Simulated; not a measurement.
# Cr2Sb2Ni, r2SCAN +U: a self-consistent calculation at fixed positions

Program: an electronic-structure code (development build), plane waves with its own PAW datasets. The cell is a crystal's, with a point defect. It was generated, and needn't be a real material.

## Input

Lengths are in Å, energies in eV and positions fractional. Keys for the starting density, mixing and convergence are left out.

```yaml
crystal:
  lattice:
    - [2.260235, 3.671743, 0.05533]
    - [-2.068981, 3.561323, -0.002777]
    - [0.076947, 0.04018, 5.814294]
  atoms:
    - { symbol: Cr, position: [0.997453, 0.998879, 0.009349] }
    - { symbol: Cr, position: [0.998516, 0.981822, 0.488244] }
    - { symbol: Sb, position: [0.341269, 0.371694, 0.272869] }
    - { symbol: Sb, position: [0.642403, 0.640946, 0.707229] }
    - { symbol: Ni, position: [0.699825, 0.707726, 0.221938] }
kpoints:
  mp_grid: { grid: [5, 5, 3], shift: [0.0, 0.0, 0.0] }
magnetization:
  spin_polarized: false
scf:
  occupations: { method: fermi_dirac, width: 0.0168 }
  lower_state_search: "off"
hamiltonian:
  pseudopotentials: { kind: paw }
  xc: r2scan
  hubbard:
    projectors: all-electron-ortho-atomic
    sites:
      - { species: Cr, l: d, u_eff: 2.93 }
      - { species: Ni, l: d, u_eff: 5.2 }
basis:
  ecutwfc: 500
```

## Result

- Free energy: -25597.8390 eV per cell, -5119.5678 eV per atom (its zero depends on the PAW datasets)
- Energy extrapolated to zero smearing: -25597.8384 eV per cell
- Valence electrons: 76
- k-points at the start of the run: 38
- Spin: not polarised

Electrons near each atom are the smooth valence density's integral over a sphere (radii in Å: Cr 1.40, Sb 1.40, Ni 1.38). The spheres may overlap, only waves up to 11 Å⁻¹ are summed, and the values aren't ionic charges.

| Atom | Electrons |
|---|---|
| Cr 1 | 13.04 |
| Cr 2 | 13.36 |
| Sb 3 | 13.42 |
| Sb 4 | 13.15 |
| Ni 5 | 18.10 |

Eigenvalues of the Hubbard occupation matrices (for one spin):

- Cr 1 3d: 0.14 0.21 0.33 0.89 0.94
- Cr 2 3d: 0.14 0.23 0.51 0.83 0.89
- Ni 5 3d: 0.89 0.90 0.92 0.93 0.94

Long-wave Fourier components of the smooth valence density, as its integral over the cell times exp(-iG·r), in electrons:

| h k l | d, Å | Re | Im |
|---|---|---|---|
| 0 0 1 | 5.812 | -2.31 | -18.3 |
| 1 0 0 | 3.797 | 4.44 | 14.0 |
| 0 1 0 | 3.628 | 3.41 | 16.2 |
| 1 1 0 | 3.613 | 3.92 | -6.63 |
| 1 0 1 | 3.224 | -0.08 | 3.99 |
| 1 0 -1 | 3.137 | 2.81 | -0.77 |
| 0 1 -1 | 3.099 | 1.70 | -2.63 |
| 1 1 1 | 3.087 | 8.68 | 9.19 |
| 0 1 1 | 3.057 | 1.96 | 3.37 |
| 1 1 -1 | 3.050 | -11.0 | -11.6 |
| 0 0 2 | 2.906 | -10.3 | -6.41 |
| 1 0 2 | 2.342 | 34.6 | -6.80 |
| 0 1 -2 | 2.285 | 18.1 | -11.6 |
| 1 1 2 | 2.279 | 19.2 | 10.3 |

This state isn't known to be the ground state.
